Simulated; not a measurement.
# H5Br5Er2Sn2Pd4, PBE: a self-consistent calculation at fixed positions

Program: an electronic-structure code (development build), plane waves with its own PAW datasets. The cell is a stack of two films. It was generated, and needn't be a real material.

## Input

Lengths are in Å, energies in eV and positions fractional. Keys for the starting density, mixing and convergence are left out.

```yaml
crystal:
  lattice:
    - [4.269412, -0.019696, 0.095681]
    - [-2.137427, 3.763431, -0.038427]
    - [0.515962, 0.055145, 22.593244]
  atoms:
    - { symbol: H, position: [0.667141, 0.464528, 0.027978] }
    - { symbol: H, position: [0.045049, 0.047757, 0.150942] }
    - { symbol: H, position: [0.345064, 0.704962, 0.272144] }
    - { symbol: H, position: [0.657983, 0.28418, 0.393018] }
    - { symbol: H, position: [0.912008, 0.854587, 0.515429] }
    - { symbol: Br, position: [0.373998, 0.809108, 0.092207] }
    - { symbol: Br, position: [0.667965, 0.38735, 0.214714] }
    - { symbol: Br, position: [0.015007, 0.007105, 0.326039] }
    - { symbol: Br, position: [0.355129, 0.660198, 0.449012] }
    - { symbol: Br, position: [0.598986, 0.197442, 0.573342] }
    - { symbol: Er, position: [0.665937, 0.410322, 0.669874] }
    - { symbol: Er, position: [0.382077, 0.763234, 0.86563] }
    - { symbol: Sn, position: [0.013383, 0.064586, 0.772768] }
    - { symbol: Sn, position: [0.729353, 0.402416, 0.962599] }
    - { symbol: Pd, position: [0.351196, 0.766642, 0.721561] }
    - { symbol: Pd, position: [0.013139, 0.072518, 0.915301] }
    - { symbol: Pd, position: [0.989907, 0.050408, 0.62402] }
    - { symbol: Pd, position: [0.652672, 0.434955, 0.817502] }
kpoints:
  mp_grid: { grid: [5, 5, 1], shift: [0.5, 0.5, 0.5] }
magnetization:
  spin_polarized: false
scf:
  occupations: { method: fermi_dirac }
  lower_state_search: "off"
hamiltonian:
  pseudopotentials: { kind: paw }
  xc: pbe
basis:
  ecutwfc: 420
```

## Result

- Free energy: -78099.7012 eV per cell, -4338.8723 eV per atom (its zero depends on the PAW datasets)
- Energy extrapolated to zero smearing: -78099.0510 eV per cell
- Valence electrons: 184
- k-points at the start of the run: 13
- Spin: not polarised

Electrons near each atom are the smooth valence density's integral over a sphere (radii in Å: H 0.66, Br 1.40, Er 1.40, Sn 1.40, Pd 1.40). The spheres may overlap, only waves up to 11 Å⁻¹ are summed, and the values aren't ionic charges.

| Atom | Electrons |
|---|---|
| H 1 | 0.73 |
| H 2 | 0.34 |
| H 3 | 0.34 |
| H 4 | 0.35 |
| H 5 | 0.41 |
| Br 6 | 5.85 |
| Br 7 | 5.80 |
| Br 8 | 5.79 |
| Br 9 | 5.80 |
| Br 10 | 6.38 |
| Er 11 | 20.52 |
| Er 12 | 20.39 |
| Sn 13 | 12.51 |
| Sn 14 | 12.52 |
| Pd 15 | 17.47 |
| Pd 16 | 17.53 |
| Pd 17 | 17.44 |
| Pd 18 | 17.59 |

Long-wave Fourier components of the smooth valence density, as its integral over the cell times exp(-iG·r), in electrons:

| h k l | d, Å | Re | Im |
|---|---|---|---|
| 0 0 1 | 22.576 | 17.3 | 89.5 |
| 0 0 2 | 11.288 | -30.9 | 12.7 |
| 0 0 3 | 7.525 | 8.08 | 16.5 |
| 0 0 4 | 5.644 | -25.5 | 18.2 |
| 0 0 5 | 4.515 | -9.36 | -15.2 |
| 0 0 6 | 3.763 | 2.88 | 7.86 |
| 0 1 0 | 3.753 | 3.91 | -3.04 |
| 1 -1 0 | 3.718 | 3.84 | -9.16 |
| 0 1 1 | 3.706 | -3.65 | 5.64 |
| 1 0 0 | 3.700 | -7.23 | 12.0 |
| 0 1 -1 | 3.700 | -3.91 | 4.00 |
| 1 -1 1 | 3.690 | -2.62 | 3.56 |
| 1 0 1 | 3.676 | -9.03 | -7.24 |
| 1 -1 -1 | 3.647 | -9.59 | -2.44 |

This state isn't known to be the ground state.
